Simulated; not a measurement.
# Ru2LiO6Ag3, r2SCAN: a self-consistent calculation at fixed positions

Program: an electronic-structure code (development build), plane waves with its own PAW datasets. The cell is strained, with displaced atoms. It was generated, and needn't be a real material.

## Input

Lengths are in Å, energies in eV and positions fractional. Keys for the starting density, mixing and convergence are left out.

```yaml
crystal:
  lattice:
    - [2.719441, 4.689374, 0.024269]
    - [2.729223, -4.695031, -0.019242]
    - [1.837195, -0.032168, -6.484169]
  atoms:
    - { symbol: Ru, position: [0.350565, 0.713826, 0.009019] }
    - { symbol: Ru, position: [0.656419, 0.333347, 0.004775] }
    - { symbol: Li, position: [0.992656, 0.970888, 0.006408] }
    - { symbol: O, position: [0.393791, 0.393536, 0.861165] }
    - { symbol: O, position: [0.628338, 0.550516, 0.144701] }
    - { symbol: O, position: [0.701026, 0.059879, 0.810978] }
    - { symbol: O, position: [0.951353, 0.295613, 0.166159] }
    - { symbol: O, position: [0.234361, 0.918451, 0.175484] }
    - { symbol: O, position: [0.076519, 0.741268, 0.852227] }
    - { symbol: Ag, position: [0.868961, 0.206449, 0.476341] }
    - { symbol: Ag, position: [0.16856, 0.824999, 0.469696] }
    - { symbol: Ag, position: [0.490849, 0.514963, 0.476768] }
kpoints:
  mp_grid: { grid: [4, 4, 3], shift: [0.0, 0.0, 0.5] }
magnetization:
  spin_polarized: false
scf:
  occupations: { method: fermi_dirac, width: 0.0545 }
  lower_state_search: "off"
hamiltonian:
  pseudopotentials: { kind: paw }
  xc: r2scan
basis:
  ecutwfc: 500
```

## Result

- Free energy: -38201.2329 eV per cell, -3183.4361 eV per atom (its zero depends on the PAW datasets)
- Energy extrapolated to zero smearing: -38201.2080 eV per cell
- Valence electrons: 128
- k-points at the start of the run: 26
- Spin: not polarised

Electrons near each atom are the smooth valence density's integral over a sphere (radii in Å: Ru 1.40, Li 1.40, O 0.95, Ag 1.40). The spheres may overlap, only waves up to 11 Å⁻¹ are summed, and the values aren't ionic charges.

| Atom | Electrons |
|---|---|
| Ru 1 | 15.26 |
| Ru 2 | 15.87 |
| Li 3 | 3.49 |
| O 4 | 5.60 |
| O 5 | 5.86 |
| O 6 | 5.61 |
| O 7 | 5.63 |
| O 8 | 5.73 |
| O 9 | 5.59 |
| Ag 10 | 18.09 |
| Ag 11 | 18.13 |
| Ag 12 | 17.87 |

Long-wave Fourier components of the smooth valence density, as the integral over the cell of the density times exp(-iG·r), in electrons:

| h k l | d, Å | Re | Im |
|---|---|---|---|
| 0 0 1 | 6.486 | -2.16 | -9.80 |
| 1 -1 0 | 4.692 | -14.1 | -2.74 |
| 1 0 0 | 4.579 | -8.32 | -3.29 |
| 0 1 0 | 4.577 | -12.4 | 1.28 |
| 0 1 1 | 4.255 | -4.78 | 4.17 |
| 1 0 1 | 4.233 | -15.6 | -0.80 |
| 1 -1 -1 | 3.818 | -5.69 | -7.69 |
| 1 -1 1 | 3.785 | -10.5 | -6.25 |
| 1 0 -1 | 3.387 | -10.5 | 4.87 |
| 0 1 -1 | 3.375 | -4.44 | -1.28 |
| 0 0 2 | 3.243 | 48.1 | 10.8 |
| 0 1 2 | 3.011 | -12.9 | 3.33 |
| 1 0 2 | 2.995 | -4.50 | -2.24 |
| 1 1 1 | 2.699 | -31.2 | -4.23 |

This state isn't known to be the ground state.
